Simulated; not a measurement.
# Lu2O8Cr2, PBE +U: a self-consistent calculation at fixed positions

Program: an electronic-structure code (development build), plane waves with its own PAW datasets. The cell matches entry 7222222 of the Crystallography Open Database, at 1.018 times its volume per atom.

## Input

Lengths are in Å, energies in eV and positions fractional. Keys for the starting density, mixing and convergence are left out.

```yaml
crystal:
  lattice:
    - [-3.53018093, 3.53018093, 3.11341578]
    - [3.53018093, -3.53018093, 3.11341578]
    - [3.53018093, 3.53018093, -3.11341578]
  atoms:
    - { symbol: Lu, position: [0.0, 0.0, 0.0] }
    - { symbol: Lu, position: [0.75, 0.25, 0.5] }
    - { symbol: O, position: [0.511, 0.331, 0.18] }
    - { symbol: O, position: [0.081, 0.401, 0.32] }
    - { symbol: O, position: [0.151, 0.331, 0.82] }
    - { symbol: O, position: [0.081, 0.761, 0.68] }
    - { symbol: O, position: [0.239, 0.919, 0.32] }
    - { symbol: O, position: [0.669, 0.489, 0.82] }
    - { symbol: O, position: [0.599, 0.919, 0.68] }
    - { symbol: O, position: [0.669, 0.849, 0.18] }
    - { symbol: Cr, position: [0.5, 0.5, 0.0] }
    - { symbol: Cr, position: [0.25, 0.75, 0.5] }
kpoints:
  mp_grid: { grid: [4, 4, 4], shift: [0.0, 0.0, 0.0] }
magnetization:
  spin_polarized: true
scf:
  occupations: { method: fermi_dirac, width: 0.1178 }
hamiltonian:
  pseudopotentials: { kind: paw }
  xc: pbe
  hubbard:
    projectors: all-electron-ortho-atomic
    sites: [{ species: Cr, l: d, u: 2.31, j: 0.45 }]
basis:
  ecutwfc: 420
```

## Result

- Free energy: -40766.5320 eV per cell, -3397.2110 eV per atom (its zero depends on the PAW datasets)
- Energy extrapolated to zero smearing: -40766.4461 eV per cell
- Valence electrons: 126
- k-points at the start of the run: 13
- Spin: collinear
- Total spin moment of the cell: about 2.0 μB

Electrons near each atom are the smooth valence density's integral over a sphere (radii in Å: Lu 1.40, O 0.95, Cr 1.40). The spheres may overlap, only waves up to 11 Å⁻¹ are summed, and the values aren't ionic charges. The spin moments are the program's own, from other spheres that don't overlap.

| Atom | Electrons | Spin moment, μB |
|---|---|---|
| Lu 1 | 22.85 | 0.01 |
| Lu 2 | 22.85 | 0.01 |
| O 3 | 5.78 | -0.01 |
| O 4 | 5.78 | -0.01 |
| O 5 | 5.78 | -0.01 |
| O 6 | 5.78 | -0.01 |
| O 7 | 5.78 | -0.01 |
| O 8 | 5.78 | -0.01 |
| O 9 | 5.78 | -0.01 |
| O 10 | 5.78 | -0.01 |
| Cr 11 | 16.86 | 0.75 |
| Cr 12 | 16.86 | 0.75 |

Long-wave Fourier components of the smooth valence density, as its integral over the cell times exp(-iG·r), in electrons:

| h k l | d, Å | Re | Im |
|---|---|---|---|
| 0 1 0 | 4.670 | 7.27 | -7.27 |
| 1 0 -1 | 4.670 | 7.27 | -7.27 |
| 0 1 -1 | 4.670 | 7.27 | 7.27 |
| 1 0 0 | 4.670 | 7.27 | 7.27 |
| 1 -1 -1 | 3.530 | 64.5 | 0.00 |
| 1 -1 1 | 3.530 | 64.5 | 0.00 |
| 1 -2 0 | 2.816 | 0.64 | -0.64 |
| 2 -1 -1 | 2.816 | 0.64 | 0.64 |
| 0 1 1 | 2.816 | 0.64 | 0.64 |
| 0 1 -2 | 2.816 | 0.64 | -0.64 |
| 1 0 1 | 2.816 | 0.64 | -0.64 |
| 1 0 -2 | 2.816 | 0.64 | 0.64 |
| 1 -2 1 | 2.816 | 0.64 | 0.64 |
| 2 -1 0 | 2.816 | 0.64 | -0.64 |

This state isn't known to be the ground state.
